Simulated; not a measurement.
# P4Nd2Ni4, a composed functional: a self-consistent calculation at fixed positions

Program: an electronic-structure code (development build), plane waves with its own PAW datasets. The cell is a slab in vacuum. It was generated, and needn't be a real material.

## Input

Lengths are in Å, energies in eV and positions fractional. Keys for the starting density, mixing and convergence are left out.

```yaml
crystal:
  lattice:
    - [3.926129, 0.0, 0.0]
    - [0.125683, 9.574295, 0.0]
    - [0.0, 0.0, 19.20600372]
  atoms:
    - { symbol: P, position: [0.305705, 0.526111, 0.55225164] }
    - { symbol: P, position: [0.744835, 0.51214, 0.44753816] }
    - { symbol: P, position: [0.283557, 0.887379, 0.44801257] }
    - { symbol: P, position: [0.827758, 0.116687, 0.55586225] }
    - { symbol: Nd, position: [0.194468, 0.229338, 0.44256995] }
    - { symbol: Nd, position: [0.774808, 0.760154, 0.55211576] }
    - { symbol: Ni, position: [0.230222, 0.006045, 0.55147528] }
    - { symbol: Ni, position: [0.739729, 0.004387, 0.44683787] }
    - { symbol: Ni, position: [0.245592, 0.63912, 0.46056725] }
    - { symbol: Ni, position: [0.747202, 0.357853, 0.55743006] }
kpoints:
  mp_grid: { grid: [5, 2, 1], shift: [0.5, 0.0, 0.0] }
magnetization:
  spin_polarized: false
scf:
  occupations: { method: gaussian, width: 0.07 }
hamiltonian:
  pseudopotentials: { kind: paw }
  xc: { exchange: r2scan, correlation: pbe }
efield:
  axis: 3
  dipole_correction: true
basis:
  ecutwfc: 500
```

## Result

- Free energy: -41099.0933 eV per cell, -4109.9093 eV per atom (its zero depends on the PAW datasets)
- Energy extrapolated to zero smearing: -41099.0335 eV per cell
- Valence electrons: 120
- k-points at the start of the run: 6
- Spin: not polarised

Electrons near each atom are the smooth valence density's integral over a sphere (radii in Å: P 1.39, Nd 1.40, Ni 1.38). The spheres may overlap, only waves up to 11 Å⁻¹ are summed, and the values aren't ionic charges.

| Atom | Electrons |
|---|---|
| P 1 | 4.72 |
| P 2 | 4.47 |
| P 3 | 4.82 |
| P 4 | 5.22 |
| Nd 5 | 11.49 |
| Nd 6 | 11.54 |
| Ni 7 | 18.11 |
| Ni 8 | 17.86 |
| Ni 9 | 18.05 |
| Ni 10 | 17.46 |

Long-wave Fourier components of the smooth valence density, as its integral over the cell times exp(-iG·r), in electrons:

| h k l | d, Å | Re | Im |
|---|---|---|---|
| 0 0 1 | 19.206 | -112 | 1.43 |
| 0 0 2 | 9.603 | 90.1 | -2.44 |
| 0 1 0 | 9.574 | 13.1 | -0.23 |
| 0 1 1 | 8.569 | -10.3 | -1.90 |
| 0 1 -1 | 8.569 | -13.9 | 1.16 |
| 0 1 2 | 6.780 | 5.62 | 4.57 |
| 0 1 -2 | 6.780 | 13.1 | -0.60 |
| 0 0 3 | 6.402 | -59.4 | 2.72 |
| 0 1 3 | 5.322 | 0.27 | -6.99 |
| 0 1 -3 | 5.322 | -11.1 | -1.33 |
| 0 0 4 | 4.801 | 26.1 | -2.13 |
| 0 2 0 | 4.787 | 13.9 | -5.24 |
| 0 2 1 | 4.645 | -21.1 | 4.78 |
| 0 2 -1 | 4.645 | -5.10 | 5.91 |

This state isn't known to be the ground state.
